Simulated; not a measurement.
# Rb2Mg4, r2SCAN: a self-consistent calculation at fixed positions

Program: an electronic-structure code (development build), plane waves with its own PAW datasets. The cell is a known structure type with other elements put in, at an estimated volume. It was generated, and needn't be a real material.

## Input

Lengths are in Å, energies in eV and positions fractional. Keys for the starting density, mixing and convergence are left out.

```yaml
crystal:
  lattice:
    - [0.0, 4.565991, 4.565991]
    - [4.565991, 0.0, 4.565991]
    - [4.565991, 4.565991, 0.0]
  atoms:
    - { symbol: Rb, position: [0.0, 0.0, 0.0] }
    - { symbol: Rb, position: [0.25, 0.25, 0.25] }
    - { symbol: Mg, position: [0.625, 0.625, 0.625] }
    - { symbol: Mg, position: [0.125, 0.625, 0.625] }
    - { symbol: Mg, position: [0.625, 0.625, 0.125] }
    - { symbol: Mg, position: [0.625, 0.125, 0.625] }
kpoints:
  mp_grid: { grid: [4, 4, 4], shift: [0.0, 0.0, 0.0] }
magnetization:
  spin_polarized: false
scf:
  occupations: { method: gaussian, width: 0.0508 }
  lower_state_search: "off"
hamiltonian:
  pseudopotentials: { kind: paw }
  xc: r2scan
basis:
  ecutwfc: 500
```

## Result

- Free energy: -14260.2821 eV per cell, -2376.7137 eV per atom (its zero depends on the PAW datasets)
- Energy extrapolated to zero smearing: -14260.2783 eV per cell
- Valence electrons: 58
- k-points at the start of the run: 8
- Spin: not polarised

Electrons near each atom are the smooth valence density's integral over a sphere (radii in Å: Rb 1.40, Mg 1.40). The spheres may overlap, only waves up to 11 Å⁻¹ are summed, and the values aren't ionic charges.

| Atom | Electrons |
|---|---|
| Rb 1 | 7.52 |
| Rb 2 | 7.52 |
| Mg 3 | 8.83 |
| Mg 4 | 8.83 |
| Mg 5 | 8.83 |
| Mg 6 | 8.83 |

Long-wave Fourier components of the smooth valence density, as its integral over the cell times exp(-iG·r), in electrons:

| h k l | d, Å | Re | Im |
|---|---|---|---|
| 0 0 1 | 5.272 | -5.60 | 5.60 |
| 0 1 0 | 5.272 | -5.60 | 5.60 |
| 1 0 0 | 5.272 | -5.60 | 5.60 |
| 1 1 1 | 5.272 | -5.60 | -5.60 |
| 0 1 -1 | 3.229 | 9.13 | 0.00 |
| 1 0 -1 | 3.229 | 9.13 | 0.00 |
| 1 1 2 | 3.229 | 9.13 | 0.00 |
| 1 2 1 | 3.229 | 9.13 | 0.00 |
| 1 -1 0 | 3.229 | 9.13 | 0.00 |
| 2 1 1 | 3.229 | 9.13 | 0.00 |
| 0 1 2 | 2.753 | 13.3 | 13.3 |
| 0 2 1 | 2.753 | 13.3 | 13.3 |
| 1 0 2 | 2.753 | 13.3 | 13.3 |
| 1 1 -1 | 2.753 | 13.3 | -13.3 |

This state isn't known to be the ground state.
